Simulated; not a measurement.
# SrBr2C, r2SCAN: a self-consistent calculation at fixed positions

Program: an electronic-structure code (development build), plane waves with its own PAW datasets. The cell is a known structure type with other elements put in, at an estimated volume. It was generated, and needn't be a real material.

## Input

Lengths are in Å, energies in eV and positions fractional. Keys for the starting density, mixing and convergence are left out.

```yaml
crystal:
  lattice:
    - [2.48365, 4.301805, 0.0]
    - [-2.48365, 4.301805, 0.0]
    - [-2.48365, 1.433931, 6.262671]
  atoms:
    - { symbol: Sr, position: [0.5, 0.0, 0.5001] }
    - { symbol: Br, position: [0.082, 0.836, 0.246] }
    - { symbol: Br, position: [0.918, 0.164, 0.754] }
    - { symbol: C, position: [0.0, 0.0, 0.0] }
kpoints:
  mp_grid: { grid: [4, 5, 3], shift: [0.5, 0.5, 0.0] }
magnetization:
  spin_polarized: false
scf:
  occupations: { method: cold, width: 0.0168 }
  lower_state_search: "off"
hamiltonian:
  pseudopotentials: { kind: paw }
  xc: r2scan
basis:
  ecutwfc: 500
```

## Result

- Free energy: -9384.9946 eV per cell, -2346.2486 eV per atom (its zero depends on the PAW datasets)
- Energy extrapolated to zero smearing: -9384.9946 eV per cell
- Valence electrons: 28
- k-points at the start of the run: 30
- Spin: not polarised

Electrons near each atom are the smooth valence density's integral over a sphere (radii in Å: Sr 1.40, Br 1.40, C 1.06). The spheres may overlap, only waves up to 11 Å⁻¹ are summed, and the values aren't ionic charges.

| Atom | Electrons |
|---|---|
| Sr 1 | 7.99 |
| Br 2 | 6.95 |
| Br 3 | 6.95 |
| C 4 | 4.92 |

Long-wave Fourier components of the smooth valence density, as its integral over the cell times exp(-iG·r), in electrons:

| h k l | d, Å | Re | Im |
|---|---|---|---|
| 0 0 1 | 6.263 | -4.05 | 0.00 |
| 0 1 1 | 4.193 | 4.58 | 0.00 |
| 1 0 0 | 4.193 | 4.58 | 0.00 |
| 1 1 0 | 4.193 | 4.58 | 0.00 |
| 0 1 0 | 3.911 | 13.2 | 0.00 |
| 1 0 -1 | 3.911 | 13.2 | 0.00 |
| 1 1 1 | 3.911 | 13.2 | 0.00 |
| 1 0 1 | 3.172 | 4.62 | 0.00 |
| 1 1 -1 | 3.172 | 4.62 | 0.00 |
| 0 1 2 | 3.172 | 4.62 | -0.01 |
| 0 0 2 | 3.131 | 1.63 | -0.01 |
| 0 1 -1 | 2.830 | -6.35 | 0.00 |
| 1 0 -2 | 2.830 | -6.35 | -0.01 |
| 1 1 2 | 2.830 | -6.35 | 0.01 |

This state isn't known to be the ground state.
